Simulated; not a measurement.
# Nd6C8, PBE: a self-consistent calculation at fixed positions

Program: an electronic-structure code (development build), plane waves with its own PAW datasets. The cell is a known structure type with other elements put in, at an estimated volume. It was generated, and needn't be a real material.

## Input

Lengths are in Å, energies in eV and positions fractional. Keys for the starting density, mixing and convergence are left out.

```yaml
crystal:
  lattice:
    - [-3.864376, 3.864376, 3.864376]
    - [3.864376, -3.864376, 3.864376]
    - [3.864376, 3.864376, -3.864376]
  atoms:
    - { symbol: Nd, position: [0.25, 0.625, 0.375] }
    - { symbol: Nd, position: [0.375, 0.25, 0.625] }
    - { symbol: Nd, position: [0.75, 0.875, 0.125] }
    - { symbol: Nd, position: [0.125, 0.75, 0.875] }
    - { symbol: Nd, position: [0.625, 0.375, 0.25] }
    - { symbol: Nd, position: [0.875, 0.125, 0.75] }
    - { symbol: C, position: [0.1666, 0.1666, 0.1666] }
    - { symbol: C, position: [0.8334, 0.5, 0.0] }
    - { symbol: C, position: [0.5, 0.0, 0.3334] }
    - { symbol: C, position: [0.0, 0.8334, 0.5] }
    - { symbol: C, position: [0.3334, 0.5, 0.0] }
    - { symbol: C, position: [0.6666, 0.6666, 0.6666] }
    - { symbol: C, position: [0.0, 0.3334, 0.5] }
    - { symbol: C, position: [0.5, 0.0, 0.8334] }
kpoints:
  mp_grid: { grid: [4, 4, 4], shift: [0.5, 0.5, 0.5] }
magnetization:
  spin_polarized: false
scf:
  occupations: { method: fermi_dirac, width: 0.0204 }
  lower_state_search: "off"
hamiltonian:
  pseudopotentials: { kind: paw }
  xc: pbe
basis:
  ecutwfc: 420
```

## Result

- Free energy: -45976.1156 eV per cell, -3284.0083 eV per atom (its zero depends on the PAW datasets)
- Energy extrapolated to zero smearing: -45976.0383 eV per cell
- Valence electrons: 116
- k-points at the start of the run: 6
- Spin: not polarised

Electrons near each atom are the smooth valence density's integral over a sphere (radii in Å: Nd 1.40, C 1.06). The spheres may overlap, only waves up to 11 Å⁻¹ are summed, and the values aren't ionic charges.

| Atom | Electrons |
|---|---|
| Nd 1 | 11.54 |
| Nd 2 | 11.54 |
| Nd 3 | 11.54 |
| Nd 4 | 11.54 |
| Nd 5 | 11.54 |
| Nd 6 | 11.54 |
| C 7 | 3.41 |
| C 8 | 3.41 |
| C 9 | 3.41 |
| C 10 | 3.41 |
| C 11 | 3.41 |
| C 12 | 3.41 |
| C 13 | 3.41 |
| C 14 | 3.41 |

Long-wave Fourier components of the smooth valence density, as its integral over the cell times exp(-iG·r), in electrons:

| h k l | d, Å | Re | Im |
|---|---|---|---|
| 0 1 1 | 3.155 | 6.37 | 15.3 |
| 0 1 -2 | 3.155 | 6.37 | 15.3 |
| 0 2 -1 | 3.155 | -6.37 | 15.3 |
| 1 0 1 | 3.155 | 6.37 | 15.3 |
| 1 0 -2 | 3.155 | -6.37 | -15.3 |
| 1 1 0 | 3.155 | 6.37 | 15.3 |
| 1 1 -2 | 3.155 | -6.37 | -15.3 |
| 1 -2 0 | 3.155 | 6.37 | 15.3 |
| 1 -2 1 | 3.155 | -6.37 | -15.3 |
| 2 0 -1 | 3.155 | 6.37 | -15.3 |
| 2 -1 0 | 3.155 | -6.37 | 15.3 |
| 2 -1 -1 | 3.155 | -6.37 | 15.3 |
| 0 0 2 | 2.732 | -7.17 | 0.00 |
| 0 2 0 | 2.732 | -7.17 | 0.00 |

This state isn't known to be the ground state.
